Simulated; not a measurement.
# Nd2Ni2Mg10, PBE: a self-consistent calculation at fixed positions

Program: an electronic-structure code (development build), plane waves with its own PAW datasets. The cell is disordered. It was generated, and needn't be a real material.

## Input

Lengths are in Å, energies in eV and positions fractional. Keys for the starting density, mixing and convergence are left out.

```yaml
crystal:
  lattice:
    - [6.866631, -0.152024, 0.24968]
    - [1.284698, 7.139123, 0.053867]
    - [-0.245971, 0.262818, 6.884059]
  atoms:
    - { symbol: Nd, position: [0.773914, 0.379135, 0.036768] }
    - { symbol: Nd, position: [0.428823, 0.752423, 0.207651] }
    - { symbol: Ni, position: [0.88144, 0.399508, 0.470677] }
    - { symbol: Ni, position: [0.977966, 0.695258, 0.877946] }
    - { symbol: Mg, position: [0.107587, 0.122199, 0.283453] }
    - { symbol: Mg, position: [0.040522, 0.718892, 0.439039] }
    - { symbol: Mg, position: [0.331958, 0.58943, 0.716585] }
    - { symbol: Mg, position: [0.488206, 0.102828, 0.935987] }
    - { symbol: Mg, position: [0.816327, 0.933174, 0.148082] }
    - { symbol: Mg, position: [0.390233, 0.023802, 0.56451] }
    - { symbol: Mg, position: [0.110276, 0.023085, 0.891756] }
    - { symbol: Mg, position: [0.680869, 0.712086, 0.618844] }
    - { symbol: Mg, position: [0.229729, 0.414497, 0.061962] }
    - { symbol: Mg, position: [0.814448, 0.060008, 0.60559] }
kpoints:
  mp_grid: { grid: [3, 3, 3], shift: [0.5, 0.5, 0.0] }
magnetization:
  spin_polarized: false
scf:
  occupations: { method: fermi_dirac }
  lower_state_search: "off"
hamiltonian:
  pseudopotentials: { kind: paw }
  xc: pbe
basis:
  ecutwfc: 420
```

## Result

- Free energy: -45571.4595 eV per cell, -3255.1043 eV per atom (its zero depends on the PAW datasets)
- Energy extrapolated to zero smearing: -45570.6718 eV per cell
- Valence electrons: 164
- k-points at the start of the run: 14
- Spin: not polarised

Electrons near each atom are the smooth valence density's integral over a sphere (radii in Å: Nd 1.40, Ni 1.38, Mg 1.40). The spheres may overlap, only waves up to 11 Å⁻¹ are summed, and the values aren't ionic charges.

| Atom | Electrons |
|---|---|
| Nd 1 | 11.52 |
| Nd 2 | 11.57 |
| Ni 3 | 17.23 |
| Ni 4 | 17.36 |
| Mg 5 | 9.10 |
| Mg 6 | 8.99 |
| Mg 7 | 8.89 |
| Mg 8 | 9.05 |
| Mg 9 | 9.04 |
| Mg 10 | 8.96 |
| Mg 11 | 9.03 |
| Mg 12 | 9.05 |
| Mg 13 | 8.99 |
| Mg 14 | 8.93 |

Long-wave Fourier components of the smooth valence density, as its integral over the cell times exp(-iG·r), in electrons:

| h k l | d, Å | Re | Im |
|---|---|---|---|
| 0 1 0 | 7.160 | 1.50 | 13.6 |
| 0 0 1 | 6.888 | 4.95 | 5.12 |
| 1 0 0 | 6.789 | 27.5 | 8.08 |
| 1 1 0 | 5.361 | -6.02 | -5.70 |
| 0 1 1 | 5.064 | -8.82 | -2.44 |
| 0 1 -1 | 4.870 | 12.3 | -0.31 |
| 1 0 -1 | 4.851 | -1.36 | -9.09 |
| 1 0 1 | 4.820 | -4.24 | -12.4 |
| 1 -1 0 | 4.583 | -13.6 | -5.89 |
| 1 1 1 | 4.281 | -16.7 | 17.5 |
| 1 1 -1 | 4.181 | 19.6 | 26.3 |
| 1 -1 -1 | 3.869 | -2.60 | -5.78 |
| 1 -1 1 | 3.765 | 26.0 | -8.81 |
| 0 2 0 | 3.580 | 6.29 | -12.6 |

This state isn't known to be the ground state.
